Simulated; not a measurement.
# Mg2W2Se8, PBEsol: a self-consistent calculation at fixed positions

Program: an electronic-structure code (development build), plane waves with its own PAW datasets. The cell is a known structure type with other elements put in, at an estimated volume. It was generated, and needn't be a real material.

## Input

Lengths are in Å, energies in eV and positions fractional. Keys for the starting density, mixing and convergence are left out.

```yaml
crystal:
  lattice:
    - [5.905674, 3.715059, 0.0]
    - [5.905674, -3.715059, 0.0]
    - [0.236318, 0.0, -5.909412]
  atoms:
    - { symbol: Mg, position: [0.259, 0.259, 0.5142] }
    - { symbol: Mg, position: [0.741, 0.741, 0.4858] }
    - { symbol: W, position: [0.7716, 0.2284, 0.0] }
    - { symbol: W, position: [0.2284, 0.7716, 0.0] }
    - { symbol: Se, position: [0.3953, 0.9055, 0.6988] }
    - { symbol: Se, position: [0.0945, 0.6047, 0.3012] }
    - { symbol: Se, position: [0.6047, 0.0945, 0.3012] }
    - { symbol: Se, position: [0.9055, 0.3953, 0.6988] }
    - { symbol: Se, position: [0.1141, 0.1141, 0.2209] }
    - { symbol: Se, position: [0.8859, 0.8859, 0.7791] }
    - { symbol: Se, position: [0.4023, 0.4023, 0.8025] }
    - { symbol: Se, position: [0.5977, 0.5977, 0.1975] }
kpoints:
  mp_grid: { grid: [3, 3, 3], shift: [0.0, 0.0, 0.0] }
magnetization:
  spin_polarized: false
scf:
  occupations: { method: fermi_dirac }
  lower_state_search: "off"
hamiltonian:
  pseudopotentials: { kind: paw }
  xc: pbesol
basis:
  ecutwfc: 420
```

## Result

- Free energy: -67734.0259 eV per cell, -5644.5022 eV per atom (its zero depends on the PAW datasets)
- Energy extrapolated to zero smearing: -67733.9207 eV per cell
- Valence electrons: 176
- k-points at the start of the run: 10
- Spin: not polarised

Electrons near each atom are the smooth valence density's integral over a sphere (radii in Å: Mg 1.40, W 1.40, Se 1.40). The spheres may overlap, only waves up to 11 Å⁻¹ are summed, and the values aren't ionic charges.

| Atom | Electrons |
|---|---|
| Mg 1 | 9.53 |
| Mg 2 | 9.53 |
| W 3 | 12.33 |
| W 4 | 12.33 |
| Se 5 | 15.13 |
| Se 6 | 15.13 |
| Se 7 | 15.13 |
| Se 8 | 15.13 |
| Se 9 | 15.07 |
| Se 10 | 15.07 |
| Se 11 | 15.02 |
| Se 12 | 15.02 |

Long-wave Fourier components of the smooth valence density, as its integral over the cell times exp(-iG·r), in electrons:

| h k l | d, Å | Re | Im |
|---|---|---|---|
| 1 0 0 | 6.288 | 1.40 | 0.00 |
| 0 1 0 | 6.288 | 1.40 | 0.00 |
| 0 0 1 | 5.909 | 1.80 | 0.00 |
| 1 1 0 | 5.901 | 1.05 | 0.00 |
| 1 0 1 | 4.353 | 0.11 | 0.00 |
| 0 1 1 | 4.353 | 0.11 | 0.00 |
| 1 1 1 | 4.262 | 42.5 | 0.00 |
| 0 1 -1 | 4.261 | -0.19 | 0.00 |
| 1 0 -1 | 4.261 | -0.19 | 0.00 |
| 1 1 -1 | 4.095 | 44.9 | 0.00 |
| 1 -1 0 | 3.715 | -1.64 | 0.00 |
| 2 1 0 | 3.477 | -3.24 | 0.00 |
| 1 2 0 | 3.477 | -3.24 | 0.00 |
| 1 -1 1 | 3.145 | -3.67 | 0.00 |

This state isn't known to be the ground state.
